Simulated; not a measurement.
# CB2TbNi2, PBE: a self-consistent calculation at fixed positions

Program: an electronic-structure code (development build), plane waves with its own PAW datasets. The cell matches entry 1521228 of the Crystallography Open Database, at 1.031 times its volume per atom.

## Input

Lengths are in Å, energies in eV and positions fractional. Keys for the starting density, mixing and convergence are left out.

```yaml
crystal:
  lattice:
    - [0.0, 3.583654, 0.0]
    - [3.583654, 0.0, 0.0]
    - [1.791827, 1.791827, -5.277353]
  atoms:
    - { symbol: C, position: [0.0, 0.0, 0.0] }
    - { symbol: B, position: [0.1425, 0.1425, 0.715] }
    - { symbol: B, position: [0.8575, 0.8575, 0.285] }
    - { symbol: Tb, position: [0.5, 0.5, 0.0] }
    - { symbol: Ni, position: [0.75, 0.25, 0.5] }
    - { symbol: Ni, position: [0.25, 0.75, 0.5] }
kpoints:
  mp_grid: { grid: [5, 5, 4], shift: [0.5, 0.5, 0.0] }
magnetization:
  spin_polarized: false
scf:
  occupations: { method: fermi_dirac }
  lower_state_search: "off"
hamiltonian:
  pseudopotentials: { kind: paw }
  xc: pbe
basis:
  ecutwfc: 420
```

## Result

- Free energy: -22183.8494 eV per cell, -3697.3082 eV per atom (its zero depends on the PAW datasets)
- Energy extrapolated to zero smearing: -22183.4386 eV per cell
- Valence electrons: 65
- k-points at the start of the run: 33
- Spin: not polarised

Electrons near each atom are the smooth valence density's integral over a sphere (radii in Å: C 1.06, B 1.15, Tb 1.40, Ni 1.38). The spheres may overlap, only waves up to 11 Å⁻¹ are summed, and the values aren't ionic charges.

| Atom | Electrons |
|---|---|
| C 1 | 4.17 |
| B 2 | 3.31 |
| B 3 | 3.31 |
| Tb 4 | 17.02 |
| Ni 5 | 18.04 |
| Ni 6 | 18.04 |

Long-wave Fourier components of the smooth valence density, as its integral over the cell times exp(-iG·r), in electrons:

| h k l | d, Å | Re | Im |
|---|---|---|---|
| 0 0 1 | 5.277 | -14.4 | 0.00 |
| 0 1 0 | 3.393 | -7.96 | 0.00 |
| 0 1 1 | 3.393 | -7.96 | 0.00 |
| 1 0 0 | 3.393 | -7.96 | 0.00 |
| 1 0 1 | 3.393 | -7.96 | 0.00 |
| 0 0 2 | 2.639 | 36.0 | 0.00 |
| 1 1 1 | 2.534 | -10.7 | 0.00 |
| 1 -1 0 | 2.534 | -10.7 | 0.00 |
| 0 1 2 | 2.511 | -9.79 | 0.00 |
| 0 1 -1 | 2.511 | -9.79 | 0.00 |
| 1 0 2 | 2.511 | -9.79 | 0.00 |
| 1 0 -1 | 2.511 | -9.79 | 0.00 |
| 1 1 0 | 2.284 | 33.5 | 0.00 |
| 1 1 2 | 2.284 | 33.5 | 0.00 |

This state isn't known to be the ground state.
